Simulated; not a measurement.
# CeN, revPBE0: a self-consistent calculation at fixed positions

Program: an electronic-structure code (development build), plane waves with its own PAW datasets. The cell is a known structure type with other elements put in, then strained and with its atoms displaced. It was generated, and needn't be a real material.

## Input

Lengths are in Å, energies in eV and positions fractional. Keys for the starting density, mixing and convergence are left out.

```yaml
crystal:
  lattice:
    - [0.011991, 2.634506, 2.560196]
    - [2.71349, -0.071266, 2.643453]
    - [2.656383, 2.660657, -0.014159]
  atoms:
    - { symbol: Ce, position: [0.957125, 0.991546, 0.01367] }
    - { symbol: "N", position: [0.498308, 0.478038, 0.494571] }
kpoints:
  mp_grid: { grid: [4, 3, 4], shift: [0, 0, 0] }
magnetization:
  spin_polarized: false
scf:
  occupations: { method: fermi_dirac }
hamiltonian:
  pseudopotentials: { kind: paw }
  xc: revpbe0
basis:
  ecutwfc: 420
```

## Result

The hybrid ran on the mesh above. Its free energy and density were then corrected to a 6×6×6 mesh, by adding the change that a revPBE run showed between the two meshes.

- Free energy: -6969.7110 eV per cell, -3484.8555 eV per atom (its zero depends on the PAW datasets)
- Valence electrons: 17
- k-points at the start of the run: 26
- Spin: not polarised

Electrons near each atom are the smooth valence density's integral over a sphere (radii in Å: Ce 1.40, N 1.02). The spheres may overlap, only waves up to 11 Å⁻¹ are summed, and the values aren't ionic charges.

| Atom | Electrons |
|---|---|
| Ce 1 | 9.17 |
| N 2 | 4.70 |

Long-wave Fourier components of the smooth valence density, as its integral over the cell times exp(-iG·r), in electrons:

| h k l | d, Å | Re | Im |
|---|---|---|---|
| 0 1 0 | 3.149 | 1.22 | -0.25 |
| 0 0 1 | 3.061 | 1.05 | -0.52 |
| 1 1 1 | 3.039 | 0.97 | 0.43 |
| 1 0 0 | 3.019 | 0.85 | 1.18 |
| 1 0 1 | 2.682 | 6.67 | 0.79 |
| 0 1 1 | 2.678 | 6.66 | 0.43 |
| 1 1 0 | 2.607 | 6.20 | 1.51 |
| 1 -1 0 | 1.910 | 2.90 | 0.01 |
| 0 1 -1 | 1.904 | 2.87 | 0.34 |
| 1 2 1 | 1.892 | 2.69 | 0.86 |
| 1 1 2 | 1.880 | 2.71 | 0.53 |
| 1 0 -1 | 1.845 | 2.49 | 0.26 |
| 2 1 1 | 1.836 | 2.36 | 0.72 |
| 1 -1 1 | 1.641 | -0.99 | 0.15 |

This state isn't known to be the ground state.
